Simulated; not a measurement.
# La2Pd4Si4, r2SCAN with spin-orbit coupling: a self-consistent calculation at fixed positions

Program: an electronic-structure code (development build), plane waves with its own PAW datasets. The cell is a crystal's, with a point defect. It was generated, and needn't be a real material.

## Input

Lengths are in Å, energies in eV and positions fractional. Keys for the starting density, mixing and convergence are left out.

```yaml
crystal:
  lattice:
    - [-2.584838, 6.536009, 5.239231]
    - [4.241552, -0.226308, -0.108061]
    - [2.132223, 2.091614, -5.322248]
  atoms:
    - { symbol: La, position: [0.001042, 0.990507, 0.003599] }
    - { symbol: Pd, position: [0.50764, 0.003547, 0.505447] }
    - { symbol: Pd, position: [0.376968, 0.254292, 0.860198] }
    - { symbol: Pd, position: [0.871551, 0.244995, 0.388481] }
    - { symbol: La, position: [0.128289, 0.751809, 0.630115] }
    - { symbol: Pd, position: [0.626819, 0.746731, 0.117157] }
    - { symbol: Si, position: [0.187883, 0.368752, 0.437221] }
    - { symbol: Si, position: [0.682566, 0.38109, 0.941109] }
    - { symbol: Si, position: [0.313034, 0.624759, 0.067605] }
    - { symbol: Si, position: [0.817701, 0.63825, 0.556801] }
kpoints:
  mp_grid: { grid: [3, 5, 4], shift: [0.0, 0.0, 0.5] }
magnetization:
  noncollinear: true
  spin_orbit: true
scf:
  occupations: { method: fermi_dirac }
hamiltonian:
  pseudopotentials: { kind: paw_fr }
  xc: r2scan
basis:
  ecutwfc: 500
```

## Result

- Free energy: -42971.1903 eV per cell, -4297.1190 eV per atom (its zero depends on the PAW datasets)
- Energy extrapolated to zero smearing: -42971.1029 eV per cell
- Valence electrons: 110
- k-points at the start of the run: 30
- Spin: spinor wavefunctions, with every site's spin moment under 0.01 μB

Electrons near each atom are the smooth valence density's integral over a sphere (radii in Å: La 1.40, Pd 1.40, Si 1.40). The spheres may overlap, only waves up to 11 Å⁻¹ are summed, and the values aren't ionic charges.

| Atom | Electrons |
|---|---|
| La 1 | 8.23 |
| Pd 2 | 16.92 |
| Pd 3 | 17.51 |
| Pd 4 | 17.55 |
| La 5 | 8.94 |
| Pd 6 | 17.40 |
| Si 7 | 3.75 |
| Si 8 | 3.39 |
| Si 9 | 3.45 |
| Si 10 | 3.59 |

Long-wave Fourier components of the smooth valence density, as the integral over the cell of the density times exp(-iG·r), in electrons:

| h k l | d, Å | Re | Im |
|---|---|---|---|
| 1 0 0 | 7.886 | -13.2 | 6.29 |
| 0 0 1 | 5.482 | -3.87 | -2.61 |
| 1 0 -1 | 5.242 | -31.1 | 0.75 |
| 1 0 1 | 4.006 | 14.3 | -9.07 |
| 1 -1 -1 | 3.985 | 15.3 | -8.12 |
| 2 0 0 | 3.943 | 13.6 | 6.45 |
| 1 -1 0 | 3.863 | -1.72 | 5.54 |
| 0 1 0 | 3.848 | 14.1 | -7.77 |
| 2 0 -1 | 3.735 | -0.87 | -7.95 |
| 0 1 1 | 3.617 | -2.49 | 8.55 |
| 2 -1 -1 | 3.500 | -12.7 | -2.30 |
| 2 -1 0 | 3.184 | -19.5 | -0.63 |
| 1 1 0 | 3.158 | -12.6 | -3.64 |
| 1 1 1 | 2.862 | -18.9 | -1.83 |

This state isn't known to be the ground state.
